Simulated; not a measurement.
# YbS2Na, r2SCAN: a self-consistent calculation at fixed positions

Program: an electronic-structure code (development build), plane waves with its own PAW datasets. The cell is a crystal's, with a point defect. It was generated, and needn't be a real material.

## Input

Lengths are in Å, energies in eV and positions fractional. Keys for the starting density, mixing and convergence are left out.

```yaml
crystal:
  lattice:
    - [3.904945, 0.073203, -0.058757]
    - [-1.889077, 3.421161, 0.146662]
    - [-2.030424, 1.344359, 6.713533]
  atoms:
    - { symbol: Yb, position: [0.000641, 0.986583, 0.003261] }
    - { symbol: S, position: [0.282851, 0.755977, 0.772018] }
    - { symbol: Na, position: [0.753964, 0.248427, 0.247385] }
    - { symbol: S, position: [0.494647, 0.497892, 0.489897] }
kpoints:
  mp_grid: { grid: [5, 5, 3], shift: [0.5, 0.0, 0.0] }
magnetization:
  spin_polarized: false
scf:
  occupations: { method: fermi_dirac }
  lower_state_search: standard
hamiltonian:
  pseudopotentials: { kind: paw }
  xc: r2scan
basis:
  ecutwfc: 500
```

## Result

- Free energy: -17107.0853 eV per cell, -4276.7713 eV per atom (its zero depends on the PAW datasets)
- Energy extrapolated to zero smearing: -17106.9810 eV per cell
- Valence electrons: 45
- k-points at the start of the run: 38
- Spin: not polarised

Electrons near each atom are the smooth valence density's integral over a sphere (radii in Å: Yb 1.40, S 1.32, Na 1.40). The spheres may overlap, only waves up to 11 Å⁻¹ are summed, and the values aren't ionic charges.

| Atom | Electrons |
|---|---|
| Yb 1 | 22.08 |
| S 2 | 5.24 |
| Na 3 | 8.45 |
| S 4 | 5.06 |

Long-wave Fourier components of the smooth valence density, as the integral over the cell of the density times exp(-iG·r), in electrons:

| h k l | d, Å | Re | Im |
|---|---|---|---|
| 0 0 1 | 6.631 | 17.3 | -3.88 |
| 1 0 0 | 3.406 | 13.9 | 3.58 |
| 0 1 0 | 3.360 | 14.4 | -2.24 |
| 0 1 1 | 3.331 | 10.5 | 1.86 |
| 1 -1 -1 | 3.328 | 14.0 | -4.78 |
| 0 0 2 | 3.316 | 10.6 | 0.67 |
| 1 0 -1 | 3.256 | 10.3 | 0.52 |
| 1 -1 0 | 3.111 | 10.0 | -0.56 |
| 1 -1 -2 | 2.855 | 27.1 | -1.10 |
| 1 0 1 | 2.845 | 26.8 | -1.12 |
| 0 1 -1 | 2.747 | 26.2 | 1.82 |
| 0 1 2 | 2.700 | 12.4 | 4.68 |
| 1 0 -2 | 2.600 | 12.6 | -3.50 |
| 1 -1 1 | 2.485 | 12.4 | 2.71 |

This state isn't known to be the ground state.
